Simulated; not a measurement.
# ZnAl2Se4Cl4Os, PBE: a self-consistent calculation at fixed positions

Program: an electronic-structure code (development build), plane waves with its own PAW datasets. The cell is a stack of two films. It was generated, and needn't be a real material.

## Input

Lengths are in Å, energies in eV and positions fractional. Keys for the starting density, mixing and convergence are left out.

```yaml
crystal:
  lattice:
    - [5.334065, 0.059967, -0.022005]
    - [-0.07311, 5.421982, 0.045484]
    - [-0.038168, 0.077987, 9.449867]
  atoms:
    - { symbol: Zn, position: [0.420744, 0.364079, 0.466159] }
    - { symbol: Al, position: [0.922339, 0.363108, 0.198458] }
    - { symbol: Se, position: [0.665441, 0.617712, 0.325763] }
    - { symbol: Se, position: [0.664003, 0.106293, 0.067036] }
    - { symbol: Se, position: [0.171534, 0.103558, 0.323858] }
    - { symbol: Se, position: [0.184177, 0.602554, 0.070146] }
    - { symbol: Al, position: [0.918398, 0.857286, 0.470997] }
    - { symbol: Cl, position: [0.036296, 0.291717, 0.655712] }
    - { symbol: Cl, position: [0.661489, 0.66679, 0.657787] }
    - { symbol: Os, position: [0.837298, 0.480973, 0.844753] }
    - { symbol: Cl, position: [0.134207, 0.770236, 0.843763] }
    - { symbol: Cl, position: [0.563003, 0.198541, 0.845053] }
kpoints:
  mp_grid: { grid: [4, 4, 2], shift: [0.5, 0.5, 0.0] }
magnetization:
  spin_polarized: true
scf:
  occupations: { method: fermi_dirac }
hamiltonian:
  pseudopotentials: { kind: paw }
  xc: pbe
basis:
  ecutwfc: 420
```

## Result

- Free energy: -41970.5583 eV per cell, -3497.5465 eV per atom (its zero depends on the PAW datasets)
- Energy extrapolated to zero smearing: -41970.4290 eV per cell
- Valence electrons: 126
- k-points at the start of the run: 16
- Spin: collinear, with every site's spin moment under 0.01 μB

Electrons near each atom are the smooth valence density's integral over a sphere (radii in Å: Zn 1.40, Al 1.40, Se 1.40, Cl 1.28, Os 1.40). The spheres may overlap, only waves up to 11 Å⁻¹ are summed, and the values aren't ionic charges.

| Atom | Electrons |
|---|---|
| Zn 1 | 11.19 |
| Al 2 | 2.69 |
| Se 3 | 15.27 |
| Se 4 | 15.09 |
| Se 5 | 15.23 |
| Se 6 | 15.08 |
| Al 7 | 2.05 |
| Cl 8 | 6.23 |
| Cl 9 | 6.38 |
| Os 10 | 15.21 |
| Cl 11 | 6.40 |
| Cl 12 | 6.52 |

Long-wave Fourier components of the smooth valence density, as its integral over the cell times exp(-iG·r), in electrons:

| h k l | d, Å | Re | Im |
|---|---|---|---|
| 0 0 1 | 9.449 | 9.70 | -11.2 |
| 0 1 0 | 5.422 | -21.3 | -9.04 |
| 1 0 0 | 5.334 | -0.17 | 8.11 |
| 0 1 1 | 4.737 | 1.38 | -5.11 |
| 0 0 2 | 4.724 | -1.86 | 16.6 |
| 0 1 -1 | 4.669 | 1.84 | 14.7 |
| 1 0 -1 | 4.661 | 19.2 | -0.92 |
| 1 0 1 | 4.629 | -2.68 | 14.1 |
| 1 -1 0 | 3.807 | 1.27 | -12.3 |
| 1 1 0 | 3.798 | -2.96 | -2.09 |
| 0 1 2 | 3.592 | 1.53 | -11.7 |
| 1 -1 -1 | 3.552 | -52.5 | 24.7 |
| 1 0 -2 | 3.551 | -7.03 | -6.79 |
| 0 1 -2 | 3.533 | -2.63 | 0.53 |

This state isn't known to be the ground state.
